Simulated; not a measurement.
# Be3F6, PBE: a self-consistent calculation at fixed positions

Program: an electronic-structure code (development build), plane waves with its own PAW datasets. The cell is strained, with displaced atoms. It was generated, and needn't be a real material.

## Input

Lengths are in Å, energies in eV and positions fractional. Keys for the starting density, mixing and convergence are left out.

```yaml
crystal:
  lattice:
    - [2.316062, 4.052986, 0.097471]
    - [-2.650541, 4.246097, 0.033791]
    - [0.069918, 0.083208, 5.480525]
  atoms:
    - { symbol: Be, position: [0.510044, 0.488598, 0.997199] }
    - { symbol: Be, position: [0.494842, 0.996368, 0.339421] }
    - { symbol: Be, position: [0.986673, 0.509173, 0.656005] }
    - { symbol: F, position: [0.222252, 0.213197, 0.495028] }
    - { symbol: F, position: [0.790446, 0.428328, 0.824861] }
    - { symbol: F, position: [0.589404, 0.215291, 0.166027] }
    - { symbol: F, position: [0.78322, 0.784756, 0.502961] }
    - { symbol: F, position: [0.212165, 0.561645, 0.828301] }
    - { symbol: F, position: [0.418461, 0.789278, 0.175005] }
kpoints:
  mp_grid: { grid: [5, 4, 4], shift: [0.0, 0.0, 0.0] }
magnetization:
  spin_polarized: false
scf:
  occupations: { method: fermi_dirac, width: 0.0158 }
  lower_state_search: "off"
hamiltonian:
  pseudopotentials: { kind: paw }
  xc: pbe
basis:
  ecutwfc: 420
```

## Result

- Free energy: -5140.7231 eV per cell, -571.1915 eV per atom (its zero depends on the PAW datasets)
- Energy extrapolated to zero smearing: -5140.7231 eV per cell
- Valence electrons: 48
- k-points at the start of the run: 42
- Spin: not polarised

Electrons near each atom are the smooth valence density's integral over a sphere (radii in Å: Be 1.31, F 0.96). The spheres may overlap, only waves up to 11 Å⁻¹ are summed, and the values aren't ionic charges.

| Atom | Electrons |
|---|---|
| Be 1 | 5.35 |
| Be 2 | 5.68 |
| Be 3 | 6.12 |
| F 4 | 6.84 |
| F 5 | 6.88 |
| F 6 | 6.81 |
| F 7 | 6.83 |
| F 8 | 6.82 |
| F 9 | 6.80 |

Long-wave Fourier components of the smooth valence density, as its integral over the cell times exp(-iG·r), in electrons:

| h k l | d, Å | Re | Im |
|---|---|---|---|
| 0 0 1 | 5.477 | -0.85 | 0.03 |
| 0 1 0 | 4.408 | -6.65 | -0.39 |
| 1 1 0 | 4.138 | -6.30 | -0.02 |
| 1 0 0 | 4.109 | -6.06 | 0.26 |
| 0 1 -1 | 3.446 | -6.97 | 12.4 |
| 0 1 1 | 3.422 | -6.68 | -13.3 |
| 1 1 1 | 3.355 | 13.9 | -0.94 |
| 1 0 1 | 3.350 | -6.45 | 12.4 |
| 1 1 -1 | 3.251 | 14.5 | 1.45 |
| 1 0 -1 | 3.227 | -5.84 | -11.7 |
| 0 0 2 | 2.739 | -1.15 | -0.03 |
| 1 2 0 | 2.496 | -1.73 | -0.86 |
| 1 -1 0 | 2.477 | -3.20 | -0.06 |
| 0 1 -2 | 2.334 | 5.31 | 8.25 |

This state isn't known to be the ground state.
